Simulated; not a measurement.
# Pd4Sn2Ca4Ir, a composed functional: a self-consistent calculation at fixed positions

Program: an electronic-structure code (development build), plane waves with its own PAW datasets. The cell is a crystal's, with a point defect. It was generated, and needn't be a real material.

## Input

Lengths are in Å, energies in eV and positions fractional. Keys for the starting density, mixing and convergence are left out.

```yaml
crystal:
  lattice:
    - [-5.364871, -0.064765, 3.029043]
    - [0.002183, -0.062117, 6.062017]
    - [0.052667, 8.100932, 2.945449]
  atoms:
    - { symbol: Pd, position: [0.802959, 0.562759, 0.260443] }
    - { symbol: Pd, position: [0.170167, 0.642027, 0.738594] }
    - { symbol: Pd, position: [0.683641, 0.624564, 0.754323] }
    - { symbol: Pd, position: [0.324608, 0.064545, 0.240245] }
    - { symbol: Sn, position: [0.975257, 0.384761, 0.00487] }
    - { symbol: Sn, position: [0.516004, 0.609185, 0.507108] }
    - { symbol: Ca, position: [0.844453, 0.972568, 0.398488] }
    - { symbol: Ca, position: [0.178742, 0.210518, 0.596664] }
    - { symbol: Ca, position: [0.687108, 0.048454, 0.905128] }
    - { symbol: Ca, position: [0.328515, 0.645989, 0.081941] }
    - { symbol: Ir, position: [0.068936, 0.094474, 0.885312] }
kpoints:
  mp_grid: { grid: [4, 4, 3], shift: [0.0, 0.5, 0.0] }
magnetization:
  spin_polarized: false
scf:
  occupations: { method: methfessel_paxton, width: 0.0124 }
  lower_state_search: "off"
hamiltonian:
  pseudopotentials: { kind: paw }
  xc: { exchange: rpw86, correlation: pbe }
basis:
  ecutwfc: 420
```

## Result

- Free energy: -59576.3805 eV per cell, -5416.0346 eV per atom (its zero depends on the PAW datasets)
- Energy extrapolated to zero smearing: -59576.3806 eV per cell
- Valence electrons: 157
- k-points at the start of the run: 24
- Spin: not polarised

Electrons near each atom are the smooth valence density's integral over a sphere (radii in Å: Pd 1.40, Sn 1.40, Ca 1.40, Ir 1.40). The spheres may overlap, only waves up to 11 Å⁻¹ are summed, and the values aren't ionic charges.

| Atom | Electrons |
|---|---|
| Pd 1 | 17.31 |
| Pd 2 | 17.22 |
| Pd 3 | 17.35 |
| Pd 4 | 17.22 |
| Sn 5 | 13.01 |
| Sn 6 | 12.42 |
| Ca 7 | 8.34 |
| Ca 8 | 8.63 |
| Ca 9 | 8.61 |
| Ca 10 | 8.59 |
| Ir 11 | 16.59 |

Long-wave Fourier components of the smooth valence density, as its integral over the cell times exp(-iG·r), in electrons:

| h k l | d, Å | Re | Im |
|---|---|---|---|
| 0 0 1 | 8.130 | 11.7 | 11.1 |
| 1 0 0 | 5.366 | 13.2 | -1.98 |
| 1 1 0 | 5.054 | -9.45 | -39.2 |
| 0 1 0 | 5.039 | -13.8 | 12.1 |
| 0 1 1 | 5.004 | -3.22 | -22.9 |
| 1 1 1 | 4.982 | -11.6 | 13.2 |
| 1 0 -1 | 4.505 | 13.4 | -13.2 |
| 1 0 1 | 4.452 | 21.9 | 6.16 |
| 0 0 2 | 4.065 | -23.6 | 10.5 |
| 1 1 -1 | 3.827 | 7.46 | -21.0 |
| 0 1 -1 | 3.805 | 13.3 | -2.56 |
| 0 1 2 | 3.760 | 13.3 | 1.74 |
| 1 1 2 | 3.735 | 19.7 | 12.9 |
| 1 0 -2 | 3.260 | 21.4 | -11.8 |

This state isn't known to be the ground state.
